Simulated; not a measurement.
# ReN2F6, r2SCAN: a self-consistent calculation at fixed positions

Program: an electronic-structure code (development build), plane waves with its own PAW datasets. The cell is strained, with displaced atoms. It was generated, and needn't be a real material.

## Input

Lengths are in Å, energies in eV and positions fractional. Keys for the starting density, mixing and convergence are left out.

```yaml
crystal:
  lattice:
    - [2.922581, 5.096747, 0.005912]
    - [-2.935755, 5.104354, -0.018628]
    - [0.019093, -0.005712, 4.610124]
  atoms:
    - { symbol: Re, position: [0.030003, 0.990933, 0.977179] }
    - { symbol: "N", position: [0.622776, 0.696409, 0.702976] }
    - { symbol: "N", position: [0.348516, 0.296339, 0.265594] }
    - { symbol: F, position: [0.276495, 0.868434, 0.187824] }
    - { symbol: F, position: [0.844491, 0.352404, 0.259431] }
    - { symbol: F, position: [0.839472, 0.837834, 0.215447] }
    - { symbol: F, position: [0.172467, 0.134427, 0.774801] }
    - { symbol: F, position: [0.114458, 0.706388, 0.727036] }
    - { symbol: F, position: [0.711083, 0.114643, 0.758498] }
kpoints:
  mp_grid: { grid: [4, 4, 4], shift: [0.0, 0.5, 0.5] }
magnetization:
  spin_polarized: false
scf:
  occupations: { method: fermi_dirac }
  lower_state_search: "off"
hamiltonian:
  pseudopotentials: { kind: paw }
  xc: r2scan
basis:
  ecutwfc: 500
```

## Result

- Free energy: -16487.6315 eV per cell, -1831.9591 eV per atom (its zero depends on the PAW datasets)
- Energy extrapolated to zero smearing: -16487.3021 eV per cell
- Valence electrons: 67
- k-points at the start of the run: 32
- Spin: not polarised

Electrons near each atom are the smooth valence density's integral over a sphere (radii in Å: Re 1.40, N 1.02, F 0.96). The spheres may overlap, only waves up to 11 Å⁻¹ are summed, and the values aren't ionic charges.

| Atom | Electrons |
|---|---|
| Re 1 | 15.41 |
| N 2 | 3.99 |
| N 3 | 3.98 |
| F 4 | 6.98 |
| F 5 | 6.57 |
| F 6 | 6.63 |
| F 7 | 6.80 |
| F 8 | 6.69 |
| F 9 | 6.69 |

Long-wave Fourier components of the smooth valence density, as its integral over the cell times exp(-iG·r), in electrons:

| h k l | d, Å | Re | Im |
|---|---|---|---|
| 1 1 0 | 5.101 | 13.5 | -1.70 |
| 0 1 0 | 5.086 | 19.8 | 2.72 |
| 1 0 0 | 5.074 | 17.9 | -1.56 |
| 0 0 1 | 4.610 | 12.8 | 1.85 |
| 0 1 -1 | 3.430 | 12.5 | -3.52 |
| 1 1 -1 | 3.424 | 13.1 | -4.56 |
| 1 0 1 | 3.422 | 12.2 | -2.37 |
| 1 1 1 | 3.416 | 5.81 | 0.41 |
| 1 0 -1 | 3.402 | 6.59 | -4.36 |
| 0 1 1 | 3.401 | 12.6 | 5.79 |
| 1 2 0 | 2.944 | 3.05 | 2.88 |
| 2 1 0 | 2.938 | 2.81 | -1.91 |
| 1 -1 0 | 2.929 | 4.98 | -5.90 |
| 2 2 0 | 2.550 | -13.6 | -2.84 |

This state isn't known to be the ground state.
